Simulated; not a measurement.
# Ga8Os6Sc2, PBE: a self-consistent calculation at fixed positions

Program: an electronic-structure code (development build), plane waves with its own PAW datasets. The cell is a known structure type with other elements put in, then strained and with its atoms displaced. It was generated, and needn't be a real material.

## Input

Lengths are in Å, energies in eV and positions fractional. Keys for the starting density, mixing and convergence are left out.

```yaml
crystal:
  lattice:
    - [3.367636, -0.002674, -0.022652]
    - [1.689163, -6.805906, -0.06367]
    - [0.075387, -0.087136, -11.244545]
  atoms:
    - { symbol: Ga, position: [0.624565, 0.71306, 0.728156] }
    - { symbol: Ga, position: [0.353611, 0.283379, 0.225973] }
    - { symbol: Os, position: [0.19568, 0.590275, 0.403197] }
    - { symbol: Os, position: [0.787961, 0.43669, 0.896186] }
    - { symbol: Os, position: [0.824294, 0.389033, 0.618513] }
    - { symbol: Os, position: [0.244116, 0.570033, 0.108316] }
    - { symbol: Ga, position: [0.340475, 0.256575, 0.748996] }
    - { symbol: Ga, position: [0.616281, 0.752721, 0.266976] }
    - { symbol: Sc, position: [0.484201, 0.99932, 0.000508] }
    - { symbol: Sc, position: [0.475458, 0.036359, 0.497652] }
    - { symbol: Ga, position: [0.158155, 0.665871, 0.896613] }
    - { symbol: Ga, position: [0.814125, 0.31721, 0.382389] }
    - { symbol: Ga, position: [0.78393, 0.341559, 0.119463] }
    - { symbol: Ga, position: [0.189243, 0.672374, 0.618426] }
    - { symbol: Os, position: [0.106846, 0.972478, 0.742549] }
    - { symbol: Os, position: [0.949319, 0.989845, 0.241549] }
kpoints:
  mp_grid: { grid: [6, 3, 2], shift: [0.0, 0.0, 0.5] }
magnetization:
  spin_polarized: false
scf:
  occupations: { method: fermi_dirac }
  lower_state_search: "off"
hamiltonian:
  pseudopotentials: { kind: paw }
  xc: pbe
basis:
  ecutwfc: 420
```

## Result

- Free energy: -102833.9255 eV per cell, -6427.1203 eV per atom (its zero depends on the PAW datasets)
- Energy extrapolated to zero smearing: -102833.7844 eV per cell
- Valence electrons: 222
- k-points at the start of the run: 18
- Spin: not polarised

Electrons near each atom are the smooth valence density's integral over a sphere (radii in Å: Ga 1.40, Os 1.40, Sc 1.40). The spheres may overlap, only waves up to 11 Å⁻¹ are summed, and the values aren't ionic charges.

| Atom | Electrons |
|---|---|
| Ga 1 | 13.45 |
| Ga 2 | 13.29 |
| Os 3 | 14.82 |
| Os 4 | 14.99 |
| Os 5 | 14.94 |
| Os 6 | 15.14 |
| Ga 7 | 12.82 |
| Ga 8 | 12.83 |
| Sc 9 | 9.27 |
| Sc 10 | 9.34 |
| Ga 11 | 12.97 |
| Ga 12 | 12.55 |
| Ga 13 | 13.58 |
| Ga 14 | 13.09 |
| Os 15 | 15.01 |
| Os 16 | 14.92 |

Long-wave Fourier components of the smooth valence density, as its integral over the cell times exp(-iG·r), in electrons:

| h k l | d, Å | Re | Im |
|---|---|---|---|
| 0 0 1 | 11.243 | -0.25 | 0.29 |
| 0 1 0 | 6.804 | -30.2 | 0.21 |
| 0 1 1 | 5.861 | -14.4 | -1.82 |
| 0 1 -1 | 5.782 | 6.59 | 0.91 |
| 0 0 2 | 5.621 | -35.5 | -8.11 |
| 0 1 2 | 4.367 | -20.8 | -1.28 |
| 0 1 -2 | 4.301 | -9.86 | -1.26 |
| 0 0 3 | 3.748 | 5.35 | -1.31 |
| 0 2 0 | 3.402 | -4.59 | 2.39 |
| 0 1 3 | 3.304 | -9.89 | 12.6 |
| 0 2 1 | 3.270 | 15.3 | 3.26 |
| 1 1 0 | 3.270 | 12.7 | -2.34 |
| 1 0 0 | 3.268 | 4.10 | -6.85 |
| 0 1 -3 | 3.261 | 11.3 | 9.87 |

This state isn't known to be the ground state.
